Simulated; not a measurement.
# Ce4As4Pt4, r2SCAN: a self-consistent calculation at fixed positions

Program: an electronic-structure code (development build), plane waves with its own PAW datasets. The cell is a known structure type with other elements put in, then strained and with its atoms displaced. It was generated, and needn't be a real material.

## Input

Lengths are in Å, energies in eV and positions fractional. Keys for the starting density, mixing and convergence are left out.

```yaml
crystal:
  lattice:
    - [7.660174, 0.067321, 0.095389]
    - [0.03849, 4.417232, 0.02821]
    - [0.093239, 0.048229, 7.503926]
  atoms:
    - { symbol: Ce, position: [0.981441, 0.273287, 0.742064] }
    - { symbol: Ce, position: [0.491599, 0.761536, 0.23735] }
    - { symbol: Ce, position: [0.500129, 0.190475, 0.762212] }
    - { symbol: Ce, position: [0.998784, 0.686608, 0.290106] }
    - { symbol: As, position: [0.218496, 0.229203, 0.099709] }
    - { symbol: As, position: [0.298788, 0.690203, 0.574784] }
    - { symbol: As, position: [0.729928, 0.152529, 0.443675] }
    - { symbol: As, position: [0.772253, 0.745298, 0.905416] }
    - { symbol: Pt, position: [0.301368, 0.266482, 0.396459] }
    - { symbol: Pt, position: [0.196064, 0.71026, 0.928128] }
    - { symbol: Pt, position: [0.790138, 0.238675, 0.03379] }
    - { symbol: Pt, position: [0.707673, 0.710671, 0.554792] }
kpoints:
  mp_grid: { grid: [3, 4, 3], shift: [0.0, 0.5, 0.5] }
magnetization:
  spin_polarized: false
scf:
  occupations: { method: fermi_dirac }
  lower_state_search: standard
hamiltonian:
  pseudopotentials: { kind: paw }
  xc: r2scan
basis:
  ecutwfc: 500
```

## Result

- Free energy: -95976.3654 eV per cell, -7998.0304 eV per atom (its zero depends on the PAW datasets)
- Energy extrapolated to zero smearing: -95975.9741 eV per cell
- Valence electrons: 180
- k-points at the start of the run: 18
- Spin: not polarised

Electrons near each atom are the smooth valence density's integral over a sphere (radii in Å: Ce 1.40, As 1.40, Pt 1.40). The spheres may overlap, only waves up to 11 Å⁻¹ are summed, and the values aren't ionic charges.

| Atom | Electrons |
|---|---|
| Ce 1 | 9.45 |
| Ce 2 | 9.39 |
| Ce 3 | 9.34 |
| Ce 4 | 9.32 |
| As 5 | 14.47 |
| As 6 | 14.40 |
| As 7 | 14.76 |
| As 8 | 14.49 |
| Pt 9 | 17.36 |
| Pt 10 | 17.08 |
| Pt 11 | 17.26 |
| Pt 12 | 17.47 |

Long-wave Fourier components of the smooth valence density, as its integral over the cell times exp(-iG·r), in electrons:

| h k l | d, Å | Re | Im |
|---|---|---|---|
| 1 0 0 | 7.657 | -1.30 | 2.09 |
| 0 0 1 | 7.502 | -1.78 | 0.72 |
| 1 0 1 | 5.426 | 10.4 | -0.18 |
| 1 0 -1 | 5.294 | 31.0 | -3.17 |
| 0 1 0 | 4.417 | -4.35 | 0.70 |
| 1 1 0 | 3.855 | -7.09 | 9.13 |
| 2 0 0 | 3.829 | -60.4 | 4.16 |
| 0 1 1 | 3.827 | -16.2 | -8.34 |
| 1 -1 0 | 3.797 | -3.23 | 12.6 |
| 0 1 -1 | 3.785 | 19.1 | -0.56 |
| 0 0 2 | 3.751 | 32.6 | 9.59 |
| 1 1 1 | 3.462 | 6.41 | 2.32 |
| 2 0 1 | 3.445 | 1.37 | -5.04 |
| 1 0 2 | 3.402 | -2.68 | 15.5 |

This state isn't known to be the ground state.
